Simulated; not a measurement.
# Pu2O2Br2, r2SCAN: a self-consistent calculation at fixed positions

Program: an electronic-structure code (development build), plane waves with its own PAW datasets. The cell matches entry 9009178 of the Crystallography Open Database, at 1.005 times its volume per atom.

## Input

Lengths are in Å, energies in eV and positions fractional. Keys for the starting density, mixing and convergence are left out.

```yaml
crystal:
  lattice:
    - [4.028865, 0.0, 0.0]
    - [0.0, 4.028865, 0.0]
    - [0.0, 0.0, 7.583922]
  atoms:
    - { symbol: Pu, position: [0.0, 0.5, 0.16] }
    - { symbol: Pu, position: [0.5, 0.0, 0.84] }
    - { symbol: O, position: [0.0, 0.0, 0.0] }
    - { symbol: O, position: [0.5, 0.5, 0.0] }
    - { symbol: Br, position: [0.0, 0.5, 0.64] }
    - { symbol: Br, position: [0.5, 0.0, 0.36] }
kpoints:
  mp_grid: { grid: [5, 5, 3], shift: [0.5, 0.5, 0.5] }
magnetization:
  spin_polarized: false
scf:
  occupations: { method: fermi_dirac }
  lower_state_search: standard
hamiltonian:
  pseudopotentials: { kind: paw }
  xc: r2scan
basis:
  ecutwfc: 500
```

## Result

- Free energy: -36885.5414 eV per cell, -6147.5902 eV per atom (its zero depends on the PAW datasets)
- Energy extrapolated to zero smearing: -36885.3308 eV per cell
- Valence electrons: 58
- k-points at the start of the run: 38 (the crystal's symmetry wasn't imposed)
- Spin: not polarised

Electrons near each atom are the smooth valence density's integral over a sphere (radii in Å: Pu 1.40, O 0.95, Br 1.40). The spheres may overlap, only waves up to 11 Å⁻¹ are summed, and the values aren't ionic charges.

| Atom | Electrons |
|---|---|
| Pu 1 | 13.22 |
| Pu 2 | 13.22 |
| O 3 | 5.75 |
| O 4 | 5.75 |
| Br 5 | 6.14 |
| Br 6 | 6.14 |

Long-wave Fourier components of the smooth valence density, as the integral over the cell of the density times exp(-iG·r), in electrons:

| h k l | d, Å | Re | Im |
|---|---|---|---|
| 0 0 1 | 7.584 | 18.6 | 0.00 |
| 0 0 2 | 3.792 | 0.54 | 0.00 |
| 0 1 1 | 3.558 | 0.01 | 9.39 |
| 0 1 -1 | 3.558 | 0.03 | -9.38 |
| 1 0 1 | 3.558 | 0.01 | -9.39 |
| 1 0 -1 | 3.558 | 0.03 | 9.38 |
| 1 1 0 | 2.849 | -10.3 | 0.00 |
| 1 -1 0 | 2.849 | -10.3 | 0.01 |
| 0 1 2 | 2.761 | 0.01 | 16.9 |
| 0 1 -2 | 2.761 | 0.05 | -16.9 |
| 1 0 2 | 2.761 | 0.01 | -16.9 |
| 1 0 -2 | 2.761 | 0.05 | 16.9 |
| 1 1 1 | 2.667 | 4.44 | 0.00 |
| 1 1 -1 | 2.667 | 4.42 | 0.00 |

This state isn't known to be the ground state.
